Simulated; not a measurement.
# Co2Sc2, PBE +U: a self-consistent calculation at fixed positions

Program: an electronic-structure code (development build), plane waves with its own PAW datasets. The cell matches entry 1523971 of the Crystallography Open Database, at 1.012 times its volume per atom.

## Input

Lengths are in Å, energies in eV and positions fractional. Keys for the starting density, mixing and convergence are left out.

```yaml
crystal:
  lattice:
    - [3.15766527, 3.15766527, 0.0]
    - [3.15766527, -3.15766527, 0.0]
    - [0.0, 0.0, 3.15766527]
  atoms:
    - { symbol: Co, position: [0.0, 0.0, 0.0], spin: 3, spin_axis: [1.0, 0.0, 0.0] }
    - { symbol: Co, position: [0.5, 0.5, 0.0], spin: 3, spin_axis: [-0.5, 0.86602, 0.0] }
    - { symbol: Sc, position: [0.0, 0.5, 0.5] }
    - { symbol: Sc, position: [0.5, 0.0, 0.5] }
kpoints:
  mp_grid: { grid: [4, 4, 6], shift: [0.0, 0.0, 0.5] }
magnetization:
  noncollinear: true
  spin_orbit: false
scf:
  occupations: { method: fermi_dirac }
hamiltonian:
  pseudopotentials: { kind: paw }
  xc: pbe
  hubbard:
    projectors: all-electron-ortho-atomic
    sites: [{ species: Co, l: d, u_eff: 3.7 }]
basis:
  ecutwfc: 420
```

## Result

- Free energy: -14521.0325 eV per cell, -3630.2581 eV per atom (its zero depends on the PAW datasets)
- Energy extrapolated to zero smearing: -14520.9846 eV per cell
- Valence electrons: 56
- k-points at the start of the run: 30
- Spin: spinor wavefunctions
- Total spin moment of the cell: about (0.7, 1.2, 0.0) μB

Electrons near each atom are the smooth valence density's integral over a sphere (radii in Å: Co 1.39, Sc 1.40). The spheres may overlap, only waves up to 11 Å⁻¹ are summed, and the values aren't ionic charges. The spin moments are the program's own, under a smooth weight round each atom that overlaps its neighbours', so an atom can show some of a neighbour's spin and they needn't add up to the total.

| Atom | Electrons | Spin moment (x, y, z), μB |
|---|---|---|
| Co 1 | 16.66 | 0.70, 1.21, 0.00 |
| Co 2 | 16.66 | 0.70, 1.21, 0.00 |
| Sc 3 | 9.75 | -0.21, -0.37, 0.00 |
| Sc 4 | 9.75 | -0.21, -0.37, 0.00 |

Eigenvalues of the Hubbard occupation matrices (spin and orbital together):

- Co 1 3d: 0.19 0.21 0.91 0.91 0.91 0.95 0.95 0.95 0.95 0.95
- Co 2 3d: 0.19 0.21 0.91 0.91 0.91 0.95 0.95 0.95 0.95 0.95

Long-wave Fourier components of the smooth valence density, as its integral over the cell times exp(-iG·r), in electrons:

| h k l | d, Å | Re | Im |
|---|---|---|---|
| 1 -1 0 | 3.158 | 12.7 | 0.00 |
| 0 0 1 | 3.158 | 12.7 | 0.00 |
| 1 1 0 | 3.158 | 12.7 | 0.00 |
| 0 2 0 | 2.233 | 30.3 | 0.00 |
| 1 -1 1 | 2.233 | 30.3 | 0.00 |
| 1 -1 -1 | 2.233 | 30.3 | 0.00 |
| 1 1 1 | 2.233 | 30.3 | 0.00 |
| 1 1 -1 | 2.233 | 30.3 | 0.00 |
| 2 0 0 | 2.233 | 30.3 | 0.00 |
| 0 2 1 | 1.823 | 10.4 | 0.00 |
| 0 2 -1 | 1.823 | 10.4 | 0.00 |
| 2 0 1 | 1.823 | 10.4 | 0.00 |
| 2 0 -1 | 1.823 | 10.4 | 0.00 |
| 2 -2 0 | 1.579 | 20.4 | 0.00 |

This state isn't known to be the ground state.
